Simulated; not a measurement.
# Ni4Sm2P4, r2SCAN +U: a self-consistent calculation at fixed positions

Program: an electronic-structure code (development build), plane waves with its own PAW datasets. The cell is disordered. It was generated, and needn't be a real material.

## Input

Lengths are in Å, energies in eV and positions fractional. Keys for the starting density, mixing and convergence are left out.

```yaml
crystal:
  lattice:
    - [4.660965, -0.534208, 0.47953]
    - [-1.703232, 6.038104, 0.177216]
    - [-0.622277, -0.251726, 5.414922]
  atoms:
    - { symbol: Ni, position: [0.367224, 0.852621, 0.10163] }
    - { symbol: Ni, position: [0.78659, 0.802338, 0.863051] }
    - { symbol: Ni, position: [0.539176, 0.405695, 0.890972] }
    - { symbol: Ni, position: [0.214972, 0.535432, 0.645775] }
    - { symbol: Sm, position: [0.714606, 0.612988, 0.349629] }
    - { symbol: Sm, position: [0.342679, 0.00293, 0.626659] }
    - { symbol: P, position: [0.864543, 0.057722, 0.428168] }
    - { symbol: P, position: [0.994735, 0.1847, 0.85655] }
    - { symbol: P, position: [0.218416, 0.266756, 0.202536] }
    - { symbol: P, position: [0.040755, 0.496374, 0.025719] }
kpoints:
  mp_grid: { grid: [4, 3, 4], shift: [0.0, 0.0, 0.5] }
magnetization:
  spin_polarized: false
scf:
  occupations: { method: fermi_dirac }
  lower_state_search: standard
hamiltonian:
  pseudopotentials: { kind: paw }
  xc: r2scan
  hubbard:
    projectors: all-electron-ortho-atomic
    sites:
      - { species: Ni, l: d, u: 6.47, j: 0.57 }
      - { species: Sm, l: f, u: 5.77, j: 0.62 }
basis:
  ecutwfc: 500
```

## Result

- Free energy: -42912.6053 eV per cell, -4291.2605 eV per atom (its zero depends on the PAW datasets)
- Valence electrons: 124
- Spin: not polarised

Electrons near each atom are the smooth valence density's integral over a sphere (radii in Å: Ni 1.38, Sm 1.40, P 1.39). The spheres may overlap, only waves up to 11 Å⁻¹ are summed, and the values aren't ionic charges.

| Atom | Electrons |
|---|---|
| Ni 1 | 17.70 |
| Ni 2 | 17.91 |
| Ni 3 | 18.14 |
| Ni 4 | 17.91 |
| Sm 5 | 14.06 |
| Sm 6 | 14.11 |
| P 7 | 5.04 |
| P 8 | 5.35 |
| P 9 | 5.43 |
| P 10 | 5.37 |

Eigenvalues of the Hubbard occupation matrices (for one spin):

- Ni 1 3d: 0.86 0.92 0.93 0.94 0.94
- Ni 2 3d: 0.84 0.91 0.93 0.95 0.95
- Ni 3 3d: 0.86 0.91 0.91 0.94 0.95
- Ni 4 3d: 0.84 0.90 0.94 0.95 0.96
- Sm 5 4f: 0.00 0.00 0.00 0.01 0.93 0.95 0.97
- Sm 6 4f: 0.00 0.00 0.01 0.01 0.92 0.95 0.97

Long-wave Fourier components of the smooth valence density, as the integral over the cell of the density times exp(-iG·r), in electrons:

| h k l | d, Å | Re | Im |
|---|---|---|---|
| 0 1 0 | 5.819 | -10.5 | 23.2 |
| 0 0 1 | 5.456 | 13.7 | 22.1 |
| 1 0 0 | 4.373 | -19.1 | -7.53 |
| 1 -1 0 | 4.368 | 9.16 | -3.71 |
| 0 1 1 | 4.006 | 6.35 | -1.50 |
| 0 1 -1 | 3.954 | -1.39 | 11.6 |
| 1 -1 -1 | 3.428 | 9.11 | -14.3 |
| 1 0 -1 | 3.414 | -15.2 | 9.24 |
| 1 0 1 | 3.410 | -7.11 | 9.55 |
| 1 -1 1 | 3.392 | 3.73 | 4.38 |
| 1 1 0 | 2.998 | -6.18 | -3.26 |
| 1 -2 0 | 2.994 | -8.45 | -1.91 |
| 0 2 0 | 2.910 | 12.8 | 17.4 |
| 0 0 2 | 2.728 | -0.99 | 1.43 |

This state isn't known to be the ground state. Spin polarisation was switched off, and a magnetic state may lie much lower.
